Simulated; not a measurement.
# CdV3, PBEsol with spin-orbit coupling: a self-consistent calculation at fixed positions

Program: an electronic-structure code (development build), plane waves with its own PAW datasets. The cell is strained, with displaced atoms. It was generated, and needn't be a real material.

## Input

Lengths are in Å, energies in eV and positions fractional. Keys for the starting density, mixing and convergence are left out.

```yaml
crystal:
  lattice:
    - [5.029991, 0.133735, -0.028872]
    - [0.133735, 4.964937, 0.047237]
    - [-0.028872, 0.047237, 5.000943]
  atoms:
    - { symbol: Cd, position: [0.006908, 0.985289, 0.038018] }
    - { symbol: V, position: [0.502252, 0.007664, 0.524647] }
    - { symbol: V, position: [0.04555, 0.501096, 0.452879] }
    - { symbol: V, position: [0.470373, 0.47429, 0.036387] }
kpoints:
  mp_grid: { grid: [4, 4, 4], shift: [0.5, 0.0, 0.0] }
magnetization:
  noncollinear: true
  spin_orbit: true
scf:
  occupations: { method: methfessel_paxton, width: 0.0364 }
hamiltonian:
  pseudopotentials: { kind: paw_fr }
  xc: pbesol
basis:
  ecutwfc: 420
```

## Result

- Free energy: -16832.1088 eV per cell, -4208.0272 eV per atom (its zero depends on the PAW datasets)
- Energy extrapolated to zero smearing: -16832.1087 eV per cell
- Valence electrons: 59
- k-points at the start of the run: 32
- Spin: spinor wavefunctions, with every site's spin moment under 0.01 μB

Electrons near each atom are the smooth valence density's integral over a sphere (radii in Å: Cd 1.40, V 1.40). The spheres may overlap, only waves up to 11 Å⁻¹ are summed, and the values aren't ionic charges.

| Atom | Electrons |
|---|---|
| Cd 1 | 18.54 |
| V 2 | 11.40 |
| V 3 | 11.45 |
| V 4 | 11.43 |

Long-wave Fourier components of the smooth valence density, as its integral over the cell times exp(-iG·r), in electrons:

| h k l | d, Å | Re | Im |
|---|---|---|---|
| 1 0 0 | 5.024 | 6.04 | -5.74 |
| 0 0 1 | 5.000 | 6.14 | -8.05 |
| 0 1 0 | 4.959 | 6.32 | -0.64 |
| 1 1 0 | 3.628 | 5.63 | 7.26 |
| 1 0 -1 | 3.566 | 7.75 | 5.56 |
| 0 1 1 | 3.556 | 5.42 | 3.00 |
| 1 0 1 | 3.522 | 5.04 | -5.32 |
| 0 1 -1 | 3.487 | 5.20 | -2.38 |
| 1 -1 0 | 3.438 | 5.89 | 0.44 |
| 1 1 1 | 2.944 | 37.0 | -3.22 |
| 1 1 -1 | 2.929 | 34.0 | 4.41 |
| 1 -1 -1 | 2.862 | 34.8 | 0.50 |
| 1 -1 1 | 2.805 | 35.0 | -7.03 |
| 2 0 0 | 2.512 | 31.5 | -2.44 |

A later search on this cell and these settings reached a state 574 meV per atom lower, so the state above isn't the ground state.
